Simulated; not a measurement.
# F6YCs2K, PBE: a self-consistent calculation at fixed positions

Program: an electronic-structure code (development build), plane waves with its own PAW datasets. The cell is a known structure type with other elements put in, at an estimated volume. It was generated, and needn't be a real material.

## Input

Lengths are in Å, energies in eV and positions fractional. Keys for the starting density, mixing and convergence are left out.

```yaml
crystal:
  lattice:
    - [0.0, 4.692985, 4.692985]
    - [4.692985, 0.0, 4.692985]
    - [4.692985, 4.692985, 0.0]
  atoms:
    - { symbol: F, position: [0.75, 0.25, 0.25] }
    - { symbol: F, position: [0.25, 0.75, 0.25] }
    - { symbol: F, position: [0.25, 0.75, 0.75] }
    - { symbol: F, position: [0.75, 0.25, 0.75] }
    - { symbol: F, position: [0.25, 0.25, 0.75] }
    - { symbol: F, position: [0.75, 0.75, 0.25] }
    - { symbol: "Y", position: [0.0, 0.0, 0.0] }
    - { symbol: Cs, position: [0.25, 0.25, 0.25] }
    - { symbol: Cs, position: [0.75, 0.75, 0.75] }
    - { symbol: K, position: [0.5, 0.5, 0.5] }
kpoints:
  mp_grid: { grid: [4, 4, 4], shift: [0.0, 0.0, 0.0] }
magnetization:
  spin_polarized: false
scf:
  occupations: { method: fermi_dirac }
  lower_state_search: "off"
hamiltonian:
  pseudopotentials: { kind: paw }
  xc: pbe
basis:
  ecutwfc: 420
```

## Result

- Free energy: -21593.4374 eV per cell, -2159.3437 eV per atom (its zero depends on the PAW datasets)
- Energy extrapolated to zero smearing: -21593.4374 eV per cell
- Valence electrons: 80
- k-points at the start of the run: 8
- Spin: not polarised

Electrons near each atom are the smooth valence density's integral over a sphere (radii in Å: F 0.96, Y 1.40, Cs 1.40, K 1.40). The spheres may overlap, only waves up to 11 Å⁻¹ are summed, and the values aren't ionic charges.

| Atom | Electrons |
|---|---|
| F 1 | 6.69 |
| F 2 | 6.69 |
| F 3 | 6.69 |
| F 4 | 6.69 |
| F 5 | 6.69 |
| F 6 | 6.69 |
| Y 7 | 8.68 |
| Cs 8 | 6.68 |
| Cs 9 | 6.68 |
| K 10 | 8.08 |

Long-wave Fourier components of the smooth valence density, as its integral over the cell times exp(-iG·r), in electrons:

| h k l | d, Å | Re | Im |
|---|---|---|---|
| 0 1 0 | 5.419 | 0.79 | 0.00 |
| 1 0 0 | 5.419 | 0.79 | 0.00 |
| 1 1 1 | 5.419 | 0.79 | 0.00 |
| 0 0 1 | 5.419 | 0.79 | 0.00 |
| 0 1 1 | 4.693 | 16.4 | 0.00 |
| 1 0 1 | 4.693 | 16.4 | 0.00 |
| 1 1 0 | 4.693 | 16.4 | 0.00 |
| 1 -1 0 | 3.318 | 6.88 | 0.00 |
| 1 2 1 | 3.318 | 6.88 | 0.00 |
| 2 1 1 | 3.318 | 6.88 | 0.00 |
| 0 1 -1 | 3.318 | 6.88 | 0.00 |
| 1 0 -1 | 3.318 | 6.88 | 0.00 |
| 1 1 2 | 3.318 | 6.88 | 0.00 |
| 0 2 1 | 2.830 | 0.07 | 0.00 |

This state isn't known to be the ground state.
